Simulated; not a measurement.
# O, a composed functional: a self-consistent calculation at fixed positions

Program: an electronic-structure code (development build), plane waves with its own PAW datasets. The system is an isolated atom, molecule or cluster in a periodic box.

## Input

Lengths are in Å, energies in eV and positions fractional. Keys for the starting density, mixing and convergence are left out.

```yaml
crystal:
  lattice:
    - [10.958499, 0.0, 0.0]
    - [0.0, 9.086359, 0.0]
    - [0.0, 0.0, 8.982958]
  atoms:
    - { symbol: O, position: [0.714522, 0.134838, 0.031796] }
kpoints:
  mp_grid: { grid: [1, 1, 1], shift: [0.0, 0.0, 0.0] }
magnetization:
  spin_polarized: false
scf:
  occupations: { method: cold, width: 0.0418 }
  lower_state_search: "off"
hamiltonian:
  pseudopotentials: { kind: paw }
  xc: { exchange: r2scan, correlation: pbesol }
basis:
  ecutwfc: 500
```

## Result

- Free energy: -561.2879 eV per cell, -561.2879 eV per atom (its zero depends on the PAW datasets)
- Energy extrapolated to zero smearing: -561.2777 eV per cell
- Valence electrons: 6
- k-points at the start of the run: 1
- Spin: not polarised

Electrons near each atom are the smooth valence density's integral over a sphere (radii in Å: O 0.95). The spheres may overlap, only waves up to 11 Å⁻¹ are summed, and the values aren't ionic charges.

| Atom | Electrons |
|---|---|
| O 1 | 5.03 |

Long-wave Fourier components of the smooth valence density, as its integral over the cell times exp(-iG·r), in electrons:

| h k l | d, Å | Re | Im |
|---|---|---|---|
| 1 0 0 | 10.959 | -1.29 | 5.69 |
| 0 1 0 | 9.086 | 3.81 | -4.31 |
| 0 0 1 | 8.983 | 5.63 | -1.14 |
| 1 1 0 | 6.995 | 3.27 | 4.54 |
| 1 -1 0 | 6.995 | -4.90 | 2.68 |
| 1 0 1 | 6.947 | -0.13 | 5.59 |
| 1 0 -1 | 6.947 | -2.29 | 5.10 |
| 0 1 1 | 6.388 | 2.76 | -4.78 |
| 0 1 -1 | 6.388 | 4.40 | -3.33 |
| 1 1 1 | 5.519 | 3.94 | 3.64 |
| 1 1 -1 | 5.519 | 2.21 | 4.89 |
| 1 -1 1 | 5.519 | -4.10 | 3.46 |
| 1 -1 -1 | 5.519 | -5.12 | 1.59 |
| 2 0 0 | 5.479 | -4.83 | -2.31 |

This state isn't known to be the ground state.
